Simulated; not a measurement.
# P2Cu3K3, PBE: a self-consistent calculation at fixed positions

Program: an electronic-structure code (development build), plane waves with its own PAW datasets. The cell is strained, with displaced atoms. It was generated, and needn't be a real material.

## Input

Lengths are in Å, energies in eV and positions fractional. Keys for the starting density, mixing and convergence are left out.

```yaml
crystal:
  lattice:
    - [2.793295, 4.884312, 0.006506]
    - [-2.903806, 4.948116, 0.100951]
    - [-0.072853, -3.20542, 6.626608]
  atoms:
    - { symbol: P, position: [0.756834, 0.722185, 0.223383] }
    - { symbol: P, position: [0.271525, 0.25765, 0.734886] }
    - { symbol: Cu, position: [0.536535, 0.508061, 0.010671] }
    - { symbol: Cu, position: [0.998722, 0.495537, 0.001308] }
    - { symbol: Cu, position: [0.500047, 0.972106, 0.987803] }
    - { symbol: K, position: [0.490061, 0.503481, 0.478316] }
    - { symbol: K, position: [0.102132, 0.092849, 0.281192] }
    - { symbol: K, position: [0.94787, 0.904104, 0.715147] }
kpoints:
  mp_grid: { grid: [4, 4, 3], shift: [0.0, 0.5, 0.0] }
magnetization:
  spin_polarized: false
scf:
  occupations: { method: fermi_dirac }
  lower_state_search: "off"
hamiltonian:
  pseudopotentials: { kind: paw }
  xc: pbe
basis:
  ecutwfc: 420
```

## Result

- Free energy: -26002.2268 eV per cell, -3250.2783 eV per atom (its zero depends on the PAW datasets)
- Energy extrapolated to zero smearing: -26002.2266 eV per cell
- Valence electrons: 94
- k-points at the start of the run: 24
- Spin: not polarised

Electrons near each atom are the smooth valence density's integral over a sphere (radii in Å: P 1.39, Cu 1.40, K 1.40). The spheres may overlap, only waves up to 11 Å⁻¹ are summed, and the values aren't ionic charges.

| Atom | Electrons |
|---|---|
| P 1 | 5.04 |
| P 2 | 4.42 |
| Cu 3 | 18.76 |
| Cu 4 | 18.56 |
| Cu 5 | 18.53 |
| K 6 | 7.83 |
| K 7 | 7.88 |
| K 8 | 7.88 |

Long-wave Fourier components of the smooth valence density, as its integral over the cell times exp(-iG·r), in electrons:

| h k l | d, Å | Re | Im |
|---|---|---|---|
| 0 0 1 | 6.659 | 43.1 | -0.97 |
| 0 1 0 | 4.872 | -13.4 | 3.55 |
| 1 1 -1 | 4.749 | -12.8 | -7.11 |
| 1 0 0 | 4.722 | -11.6 | 1.70 |
| 1 1 0 | 4.447 | -10.9 | -8.62 |
| 1 0 -1 | 4.416 | -12.7 | 4.59 |
| 0 1 -1 | 4.385 | -11.8 | 0.15 |
| 0 1 1 | 3.596 | -13.7 | 6.93 |
| 1 1 -2 | 3.466 | -14.3 | -4.59 |
| 1 0 1 | 3.460 | -11.6 | 5.72 |
| 0 0 2 | 3.329 | 36.0 | 0.01 |
| 1 1 1 | 3.133 | -31.0 | -8.80 |
| 1 0 -2 | 3.118 | -29.9 | 7.00 |
| 0 1 -2 | 3.057 | -29.4 | 0.00 |

This state isn't known to be the ground state.
